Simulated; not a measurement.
# O6Cd, r2SCAN: a self-consistent calculation at fixed positions

Program: an electronic-structure code (development build), plane waves with its own PAW datasets. The system is an isolated atom, molecule or cluster in a periodic box.

## Input

Lengths are in Å, energies in eV and positions fractional. Keys for the starting density, mixing and convergence are left out.

```yaml
crystal:
  lattice:
    - [15.793118, 0.0, 0.0]
    - [0.0, 14.329236, 0.0]
    - [0.0, 0.0, 13.995306]
  atoms:
    - { symbol: O, position: [0.339395214, 0.5042962, 0.580604912] }
    - { symbol: O, position: [0.660604786, 0.456810997, 0.407744793] }
    - { symbol: O, position: [0.614264187, 0.625931986, 0.559670929] }
    - { symbol: Cd, position: [0.496920564, 0.48932057, 0.498899935] }
    - { symbol: O, position: [0.569849218, 0.406550764, 0.617006664] }
    - { symbol: O, position: [0.484470482, 0.591066612, 0.382993336] }
    - { symbol: O, position: [0.374045901, 0.374068014, 0.461309806] }
kpoints:
  mp_grid: { grid: [1, 1, 1], shift: [0.0, 0.0, 0.0] }
magnetization:
  spin_polarized: false
scf:
  occupations: { method: fermi_dirac }
  lower_state_search: "off"
hamiltonian:
  pseudopotentials: { kind: paw }
  xc: r2scan
basis:
  ecutwfc: 500
```

## Result

- Free energy: -11641.6664 eV per cell, -1663.0952 eV per atom (its zero depends on the PAW datasets)
- Energy extrapolated to zero smearing: -11641.0656 eV per cell
- Valence electrons: 56
- k-points at the start of the run: 1
- Spin: not polarised

Electrons near each atom are the smooth valence density's integral over a sphere (radii in Å: O 0.95, Cd 1.40). The spheres may overlap, only waves up to 11 Å⁻¹ are summed, and the values aren't ionic charges.

| Atom | Electrons |
|---|---|
| O 1 | 5.07 |
| O 2 | 5.06 |
| O 3 | 5.06 |
| Cd 4 | 18.37 |
| O 5 | 5.14 |
| O 6 | 5.18 |
| O 7 | 5.08 |

Long-wave Fourier components of the smooth valence density, as its integral over the cell times exp(-iG·r), in electrons:

| h k l | d, Å | Re | Im |
|---|---|---|---|
| 1 0 0 | 15.793 | -45.7 | 1.28 |
| 0 1 0 | 14.329 | -49.2 | -2.79 |
| 0 0 1 | 13.995 | -49.5 | 0.24 |
| 1 1 0 | 10.612 | 37.7 | 0.72 |
| 1 -1 0 | 10.612 | 42.9 | -2.40 |
| 1 0 1 | 10.474 | 41.2 | -0.35 |
| 1 0 -1 | 10.474 | 40.0 | -0.48 |
| 0 1 1 | 10.012 | 44.6 | 2.56 |
| 0 1 -1 | 10.012 | 42.8 | 2.75 |
| 1 1 1 | 8.456 | -36.4 | -1.84 |
| 1 1 -1 | 8.456 | -29.7 | -1.05 |
| 1 -1 1 | 8.456 | -38.8 | 1.83 |
| 1 -1 -1 | 8.456 | -39.2 | 1.68 |
| 2 0 0 | 7.897 | 23.3 | -2.59 |

This state isn't known to be the ground state.
